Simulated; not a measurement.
# Nb5Sr2O9, BLYP: a self-consistent calculation at fixed positions

Program: an electronic-structure code (development build), plane waves with its own PAW datasets. The cell matches entry 1559128 of the Crystallography Open Database, at 1.019 times its volume per atom.

## Input

Lengths are in Å, energies in eV and positions fractional. Keys for the starting density, mixing and convergence are left out.

```yaml
crystal:
  lattice:
    - [4.16756, 0.0, 0.0]
    - [0.0, 4.16756, 0.0]
    - [0.0, 0.0, 12.121541]
  atoms:
    - { symbol: Nb, position: [0.0, 0.5, 0.5] }
    - { symbol: Nb, position: [0.5, 0.0, 0.5] }
    - { symbol: Nb, position: [0.5, 0.5, 0.3346] }
    - { symbol: Nb, position: [0.5, 0.5, 0.6654] }
    - { symbol: Nb, position: [0.5, 0.5, 0.0] }
    - { symbol: Sr, position: [0.0, 0.0, 0.169] }
    - { symbol: Sr, position: [0.0, 0.0, 0.831] }
    - { symbol: O, position: [0.0, 0.0, 0.5] }
    - { symbol: O, position: [0.0, 0.5, 0.3218] }
    - { symbol: O, position: [0.5, 0.0, 0.3218] }
    - { symbol: O, position: [0.0, 0.5, 0.6782] }
    - { symbol: O, position: [0.5, 0.0, 0.6782] }
    - { symbol: O, position: [0.5, 0.5, 0.1591] }
    - { symbol: O, position: [0.5, 0.5, 0.8409] }
    - { symbol: O, position: [0.0, 0.5, 0.0] }
    - { symbol: O, position: [0.5, 0.0, 0.0] }
kpoints:
  mp_grid: { grid: [4, 4, 2], shift: [0.0, 0.0, 0.0] }
magnetization:
  spin_polarized: false
scf:
  occupations: { method: fermi_dirac }
  lower_state_search: "off"
hamiltonian:
  pseudopotentials: { kind: paw }
  xc: blyp
basis:
  ecutwfc: 420
```

## Result

- Free energy: -35083.1604 eV per cell, -2192.6975 eV per atom (its zero depends on the PAW datasets)
- Energy extrapolated to zero smearing: -35083.0950 eV per cell
- Valence electrons: 139
- k-points at the start of the run: 12
- Spin: not polarised

Electrons near each atom are the smooth valence density's integral over a sphere (radii in Å: Nb 1.40, Sr 1.40, O 0.95). The spheres may overlap, only waves up to 11 Å⁻¹ are summed, and the values aren't ionic charges.

| Atom | Electrons |
|---|---|
| Nb 1 | 11.76 |
| Nb 2 | 11.76 |
| Nb 3 | 11.72 |
| Nb 4 | 11.72 |
| Nb 5 | 11.90 |
| Sr 6 | 7.97 |
| Sr 7 | 7.97 |
| O 8 | 5.85 |
| O 9 | 5.77 |
| O 10 | 5.77 |
| O 11 | 5.77 |
| O 12 | 5.77 |
| O 13 | 5.76 |
| O 14 | 5.76 |
| O 15 | 5.72 |
| O 16 | 5.72 |

Long-wave Fourier components of the smooth valence density, as its integral over the cell times exp(-iG·r), in electrons:

| h k l | d, Å | Re | Im |
|---|---|---|---|
| 0 0 1 | 12.121 | -13.9 | 0.00 |
| 0 0 2 | 6.061 | 12.0 | 0.00 |
| 0 1 0 | 4.168 | -19.8 | 0.00 |
| 1 0 0 | 4.168 | -19.8 | 0.00 |
| 0 0 3 | 4.040 | 11.0 | 0.00 |
| 0 1 1 | 3.941 | -4.17 | 0.00 |
| 0 1 -1 | 3.941 | -4.17 | 0.00 |
| 1 0 1 | 3.941 | -4.17 | 0.00 |
| 1 0 -1 | 3.941 | -4.17 | 0.00 |
| 0 1 2 | 3.434 | 2.75 | 0.00 |
| 0 1 -2 | 3.434 | 2.75 | 0.00 |
| 1 0 2 | 3.434 | 2.75 | 0.00 |
| 1 0 -2 | 3.434 | 2.75 | 0.00 |
| 0 0 4 | 3.030 | 12.8 | 0.00 |

This state isn't known to be the ground state.
